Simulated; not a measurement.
# Si2EuAu2, PBE +U: a self-consistent calculation at fixed positions

Program: an electronic-structure code (development build), plane waves with its own PAW datasets. The cell is strained, with displaced atoms. It was generated, and needn't be a real material.

## Input

Lengths are in Å, energies in eV and positions fractional. Keys for the starting density, mixing and convergence are left out.

```yaml
crystal:
  lattice:
    - [0.152845, 4.4683, 0.016328]
    - [4.21603, 0.152845, 0.025857]
    - [2.154437, 2.291628, -4.933181]
  atoms:
    - { symbol: Si, position: [0.383726, 0.368756, 0.234646] }
    - { symbol: Si, position: [0.611446, 0.625457, 0.763727] }
    - { symbol: Eu, position: [0.998804, 0.989593, 0.996586], spin: 7.0 }
    - { symbol: Au, position: [0.736153, 0.25056, 0.496915] }
    - { symbol: Au, position: [0.25137, 0.744232, 0.507206] }
kpoints:
  mp_grid: { grid: [5, 5, 4], shift: [0.5, 0.5, 0.5] }
magnetization:
  spin_polarized: true
scf:
  occupations: { method: gaussian, width: 0.0171 }
hamiltonian:
  pseudopotentials: { kind: paw }
  xc: pbe
  hubbard:
    projectors: all-electron-ortho-atomic
    sites: [{ species: Eu, l: f, u: 6.74, j: 0.97 }]
basis:
  ecutwfc: 420
```

## Result

- Free energy: -36338.8193 eV per cell, -7267.7639 eV per atom (its zero depends on the PAW datasets)
- Energy extrapolated to zero smearing: -36338.8192 eV per cell
- Valence electrons: 63
- k-points at the start of the run: 50
- Spin: collinear
- Total spin moment of the cell: about 7.0 μB

Electrons near each atom are the smooth valence density's integral over a sphere (radii in Å: Si 1.40, Eu 1.40, Au 1.40). The spheres may overlap, only waves up to 11 Å⁻¹ are summed, and the values aren't ionic charges. The spin moments are the program's own, from other spheres that don't overlap.

| Atom | Electrons | Spin moment, μB |
|---|---|---|
| Si 1 | 3.61 | -0.01 |
| Si 2 | 3.64 | -0.01 |
| Eu 3 | 14.92 | 6.87 |
| Au 4 | 18.07 | -0.01 |
| Au 5 | 18.07 | -0.01 |

Eigenvalues of the Hubbard occupation matrices (spin up; spin down):

- Eu 3 4f: 0.98 0.98 0.98 0.99 0.99 0.99 0.99; 0.00 0.00 0.00 0.00 0.00 0.00 0.00

Long-wave Fourier components of the smooth valence density, as its integral over the cell times exp(-iG·r), in electrons:

| h k l | d, Å | Re | Im |
|---|---|---|---|
| 0 0 1 | 4.954 | -17.5 | 0.70 |
| 1 0 0 | 4.077 | 7.75 | -0.01 |
| 1 0 1 | 4.056 | 11.5 | 0.35 |
| 0 1 0 | 3.890 | 8.66 | 0.72 |
| 0 1 1 | 3.857 | 8.49 | 0.96 |
| 1 1 1 | 3.174 | -11.8 | 0.02 |
| 1 -1 0 | 2.959 | -11.5 | -1.09 |
| 1 1 0 | 2.689 | 29.9 | 1.81 |
| 1 0 -1 | 2.663 | 9.82 | -0.10 |
| 1 1 2 | 2.656 | 29.5 | 1.63 |
| 1 0 2 | 2.646 | 7.13 | 0.43 |
| 0 1 -1 | 2.613 | 10.4 | 0.42 |
| 0 1 2 | 2.583 | 9.91 | 0.92 |
| 1 -1 1 | 2.544 | 28.0 | -0.10 |

This state isn't known to be the ground state.
